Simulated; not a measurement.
# CsMg2F6K, PBEsol: a self-consistent calculation at fixed positions

Program: an electronic-structure code (development build), plane waves with its own PAW datasets. The cell is a stack of two films. It was generated, and needn't be a real material.

## Input

Lengths are in Å, energies in eV and positions fractional. Keys for the starting density, mixing and convergence are left out.

```yaml
crystal:
  lattice:
    - [4.144201, -0.057339, 0.060954]
    - [-0.057339, 4.012976, -0.054342]
    - [0.137965, -0.122998, 9.093547]
  atoms:
    - { symbol: Cs, position: [0.089893, 0.177195, 0.344766] }
    - { symbol: Mg, position: [0.592639, 0.672237, 0.119656] }
    - { symbol: F, position: [0.597575, 0.179595, 0.117192] }
    - { symbol: F, position: [0.579972, 0.655152, 0.343454] }
    - { symbol: F, position: [0.102121, 0.681483, 0.117566] }
    - { symbol: K, position: [0.645551, 0.616562, 0.621627] }
    - { symbol: Mg, position: [0.120773, 0.104114, 0.837316] }
    - { symbol: F, position: [0.113745, 0.635908, 0.848341] }
    - { symbol: F, position: [0.637668, 0.138118, 0.85075] }
    - { symbol: F, position: [0.150169, 0.132482, 0.62778] }
kpoints:
  mp_grid: { grid: [4, 5, 2], shift: [0.5, 0.0, 0.5] }
magnetization:
  spin_polarized: false
scf:
  occupations: { method: fermi_dirac }
  lower_state_search: "off"
hamiltonian:
  pseudopotentials: { kind: paw }
  xc: pbesol
basis:
  ecutwfc: 420
```

## Result

- Free energy: -15742.2751 eV per cell, -1574.2275 eV per atom (its zero depends on the PAW datasets)
- Energy extrapolated to zero smearing: -15742.2751 eV per cell
- Valence electrons: 80
- k-points at the start of the run: 20
- Spin: not polarised

Electrons near each atom are the smooth valence density's integral over a sphere (radii in Å: Cs 1.40, Mg 1.40, F 0.96, K 1.40). The spheres may overlap, only waves up to 11 Å⁻¹ are summed, and the values aren't ionic charges.

| Atom | Electrons |
|---|---|
| Cs 1 | 6.76 |
| Mg 2 | 9.40 |
| F 3 | 6.73 |
| F 4 | 6.71 |
| F 5 | 6.72 |
| K 6 | 7.84 |
| Mg 7 | 9.66 |
| F 8 | 6.73 |
| F 9 | 6.71 |
| F 10 | 6.72 |

Long-wave Fourier components of the smooth valence density, as its integral over the cell times exp(-iG·r), in electrons:

| h k l | d, Å | Re | Im |
|---|---|---|---|
| 0 0 1 | 9.088 | 11.0 | 1.92 |
| 0 0 2 | 4.544 | -10.6 | -3.60 |
| 1 0 0 | 4.142 | -1.82 | -0.24 |
| 0 1 0 | 4.011 | 0.70 | 2.57 |
| 1 0 1 | 3.811 | 7.07 | 11.6 |
| 1 0 -1 | 3.728 | -8.05 | -10.9 |
| 0 1 -1 | 3.706 | -8.30 | -6.61 |
| 0 1 1 | 3.634 | 11.8 | 10.7 |
| 1 0 2 | 3.107 | 3.72 | 11.4 |
| 0 1 -2 | 3.047 | -10.0 | -4.89 |
| 0 0 3 | 3.029 | -13.0 | -4.81 |
| 1 0 -2 | 3.017 | -8.38 | -6.49 |
| 0 1 2 | 2.968 | 5.35 | 8.25 |
| 1 -1 0 | 2.922 | 10.2 | -1.00 |

This state isn't known to be the ground state.
